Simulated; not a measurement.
# Mn2Cl6Rb2, PBE: a self-consistent calculation at fixed positions

Program: an electronic-structure code (development build), plane waves with its own PAW datasets. The cell is a known structure type with other elements put in, then strained and with its atoms displaced. It was generated, and needn't be a real material.

## Input

Lengths are in Å, energies in eV and positions fractional. Keys for the starting density, mixing and convergence are left out.

```yaml
crystal:
  lattice:
    - [3.762222, 6.48078, 0.028534]
    - [-3.727848, 6.460934, 0.096994]
    - [-0.057503, 0.060874, 6.323175]
  atoms:
    - { symbol: Mn, position: [0.997507, 0.002519, 0.00476] }
    - { symbol: Mn, position: [0.012331, 0.996332, 0.516726] }
    - { symbol: Cl, position: [0.16537, 0.166059, 0.256771] }
    - { symbol: Cl, position: [0.858228, 0.332518, 0.760314] }
    - { symbol: Cl, position: [0.690853, 0.156699, 0.260863] }
    - { symbol: Cl, position: [0.835813, 0.825258, 0.746107] }
    - { symbol: Cl, position: [0.173297, 0.661794, 0.236845] }
    - { symbol: Cl, position: [0.337703, 0.835144, 0.750275] }
    - { symbol: Rb, position: [0.333558, 0.326123, 0.757221] }
    - { symbol: Rb, position: [0.659866, 0.670574, 0.266633] }
kpoints:
  mp_grid: { grid: [3, 3, 3], shift: [0.5, 0.5, 0.0] }
magnetization:
  spin_polarized: false
scf:
  occupations: { method: fermi_dirac }
  lower_state_search: "off"
hamiltonian:
  pseudopotentials: { kind: paw }
  xc: pbe
basis:
  ecutwfc: 420
```

## Result

- Free energy: -20817.6254 eV per cell, -2081.7625 eV per atom (its zero depends on the PAW datasets)
- Energy extrapolated to zero smearing: -20817.3951 eV per cell
- Valence electrons: 90
- k-points at the start of the run: 14
- Spin: not polarised

Electrons near each atom are the smooth valence density's integral over a sphere (radii in Å: Mn 1.40, Cl 1.28, Rb 1.40). The spheres may overlap, only waves up to 11 Å⁻¹ are summed, and the values aren't ionic charges.

| Atom | Electrons |
|---|---|
| Mn 1 | 13.84 |
| Mn 2 | 13.84 |
| Cl 3 | 6.14 |
| Cl 4 | 6.14 |
| Cl 5 | 6.15 |
| Cl 6 | 6.14 |
| Cl 7 | 6.14 |
| Cl 8 | 6.15 |
| Rb 9 | 7.41 |
| Rb 10 | 7.41 |

Long-wave Fourier components of the smooth valence density, as the integral over the cell of the density times exp(-iG·r), in electrons:

| h k l | d, Å | Re | Im |
|---|---|---|---|
| 1 0 0 | 6.497 | 27.1 | -1.21 |
| 1 1 0 | 6.470 | 25.2 | -1.96 |
| 0 1 0 | 6.466 | 26.4 | 0.27 |
| 0 0 1 | 6.322 | -0.27 | 1.07 |
| 0 1 1 | 4.579 | 1.08 | -0.09 |
| 1 1 1 | 4.566 | -0.51 | 0.36 |
| 1 0 -1 | 4.545 | -1.42 | -1.20 |
| 1 0 1 | 4.517 | 2.75 | 1.18 |
| 1 1 -1 | 4.478 | 1.64 | 2.24 |
| 0 1 -1 | 4.464 | -2.13 | -1.56 |
| 2 1 0 | 3.747 | 24.2 | -1.18 |
| 1 -1 0 | 3.744 | 24.5 | 1.16 |
| 1 2 0 | 3.729 | 24.3 | -0.36 |
| 2 0 0 | 3.249 | 5.82 | 0.00 |

This state isn't known to be the ground state. Spin polarisation was switched off, and a magnetic state may lie much lower.
